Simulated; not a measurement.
# SnMnNi2, r2SCAN: a self-consistent calculation at fixed positions

Program: an electronic-structure code (development build), plane waves with its own PAW datasets. The cell is a known structure type with other elements put in, at an estimated volume. It was generated, and needn't be a real material.

## Input

Lengths are in Å, energies in eV and positions fractional. Keys for the starting density, mixing and convergence are left out.

```yaml
crystal:
  lattice:
    - [0.0, 3.034976, 3.034976]
    - [3.034976, 0.0, 3.034976]
    - [3.034976, 3.034976, 0.0]
  atoms:
    - { symbol: Sn, position: [0.5, 0.5, 0.5] }
    - { symbol: Mn, position: [0.0, 0.0, 0.0] }
    - { symbol: Ni, position: [0.25, 0.25, 0.25] }
    - { symbol: Ni, position: [0.75, 0.75, 0.75] }
kpoints:
  mp_grid: { grid: [5, 5, 5], shift: [0.0, 0.0, 0.0] }
magnetization:
  spin_polarized: false
scf:
  occupations: { method: fermi_dirac }
  lower_state_search: "off"
hamiltonian:
  pseudopotentials: { kind: paw }
  xc: r2scan
basis:
  ecutwfc: 500
```

## Result

- Free energy: -21631.6762 eV per cell, -5407.9190 eV per atom (its zero depends on the PAW datasets)
- Energy extrapolated to zero smearing: -21631.5275 eV per cell
- Valence electrons: 65
- k-points at the start of the run: 10
- Spin: not polarised

Electrons near each atom are the smooth valence density's integral over a sphere (radii in Å: Sn 1.40, Mn 1.40, Ni 1.38). The spheres may overlap, only waves up to 11 Å⁻¹ are summed, and the values aren't ionic charges.

| Atom | Electrons |
|---|---|
| Sn 1 | 12.53 |
| Mn 2 | 14.47 |
| Ni 3 | 17.74 |
| Ni 4 | 17.74 |

Long-wave Fourier components of the smooth valence density, as its integral over the cell times exp(-iG·r), in electrons:

| h k l | d, Å | Re | Im |
|---|---|---|---|
| 0 0 1 | 3.505 | 2.15 | 0.00 |
| 0 1 0 | 3.505 | 2.15 | 0.00 |
| 1 0 0 | 3.505 | 2.15 | 0.00 |
| 1 1 1 | 3.505 | 2.15 | 0.00 |
| 0 1 1 | 3.035 | -8.77 | 0.00 |
| 1 0 1 | 3.035 | -8.77 | 0.00 |
| 1 1 0 | 3.035 | -8.77 | 0.00 |
| 0 1 -1 | 2.146 | 35.9 | 0.00 |
| 1 0 -1 | 2.146 | 35.9 | 0.00 |
| 1 1 2 | 2.146 | 35.9 | 0.00 |
| 1 2 1 | 2.146 | 35.9 | 0.00 |
| 1 -1 0 | 2.146 | 35.9 | 0.00 |
| 2 1 1 | 2.146 | 35.9 | 0.00 |
| 0 1 2 | 1.830 | 2.18 | 0.00 |

This state isn't known to be the ground state.
